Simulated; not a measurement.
# O8DyTmCr2, r2SCAN: a self-consistent calculation at fixed positions

Program: an electronic-structure code (development build), plane waves with its own PAW datasets. The cell is a crystal's, with a point defect. It was generated, and needn't be a real material.

## Input

Lengths are in Å, energies in eV and positions fractional. Keys for the starting density, mixing and convergence are left out.

```yaml
crystal:
  lattice:
    - [-3.667531, 3.637614, 3.15318]
    - [3.672007, -3.634496, 3.154763]
    - [3.637077, 3.603789, -3.149641]
  atoms:
    - { symbol: O, position: [0.787883, 0.346053, 0.052632] }
    - { symbol: O, position: [0.813905, 0.758157, 0.455079] }
    - { symbol: O, position: [0.218047, 0.282458, 0.555118] }
    - { symbol: O, position: [0.193767, 0.647232, 0.914628] }
    - { symbol: Dy, position: [0.103298, 0.850629, 0.236388] }
    - { symbol: Tm, position: [0.877786, 0.122699, 0.750105] }
    - { symbol: O, position: [0.634544, 0.195132, 0.448465] }
    - { symbol: O, position: [0.237257, 0.180165, 0.05245] }
    - { symbol: O, position: [0.349042, 0.803508, 0.550168] }
    - { symbol: O, position: [0.765674, 0.8041, 0.948443] }
    - { symbol: Cr, position: [0.613098, 0.370102, 0.254313] }
    - { symbol: Cr, position: [0.36555, 0.607476, 0.746222] }
kpoints:
  mp_grid: { grid: [4, 4, 4], shift: [0.0, 0.5, 0.0] }
magnetization:
  spin_polarized: false
scf:
  occupations: { method: gaussian, width: 0.0357 }
  lower_state_search: standard
hamiltonian:
  pseudopotentials: { kind: paw }
  xc: r2scan
total_charge: -1
basis:
  ecutwfc: 500
```

## Result

- Free energy: -34849.0163 eV per cell, -2904.0847 eV per atom (its zero depends on the PAW datasets)
- Energy extrapolated to zero smearing: -34849.0042 eV per cell
- Valence electrons: 120
- k-points at the start of the run: 32
- Spin: not polarised

Electrons near each atom are the smooth valence density's integral over a sphere (radii in Å: O 0.95, Dy 1.40, Tm 1.40, Cr 1.40). The spheres may overlap, only waves up to 11 Å⁻¹ are summed, and the values aren't ionic charges.

| Atom | Electrons |
|---|---|
| O 1 | 5.67 |
| O 2 | 5.68 |
| O 3 | 5.79 |
| O 4 | 5.74 |
| Dy 5 | 17.96 |
| Tm 6 | 20.96 |
| O 7 | 5.68 |
| O 8 | 5.70 |
| O 9 | 5.65 |
| O 10 | 5.69 |
| Cr 11 | 14.63 |
| Cr 12 | 15.42 |

Long-wave Fourier components of the smooth valence density, as its integral over the cell times exp(-iG·r), in electrons:

| h k l | d, Å | Re | Im |
|---|---|---|---|
| 1 -1 0 | 5.166 | 1.36 | 1.86 |
| 0 0 1 | 5.123 | 0.28 | 4.47 |
| 0 1 0 | 4.779 | 7.07 | -1.33 |
| 1 0 -1 | 4.772 | 8.89 | -2.27 |
| 1 0 0 | 4.759 | 10.8 | 2.16 |
| 0 1 -1 | 4.754 | -7.15 | -1.41 |
| 1 -1 -1 | 3.654 | 57.0 | -2.12 |
| 1 -1 1 | 3.621 | -55.3 | -1.73 |
| 1 1 -1 | 3.154 | -0.16 | -5.86 |
| 1 -2 0 | 2.907 | -0.03 | 2.26 |
| 2 -1 -1 | 2.905 | -1.14 | 0.70 |
| 2 -1 0 | 2.893 | 5.39 | 3.11 |
| 1 -2 1 | 2.893 | 4.38 | -2.34 |
| 0 1 1 | 2.892 | 0.34 | 2.27 |

This state isn't known to be the ground state.
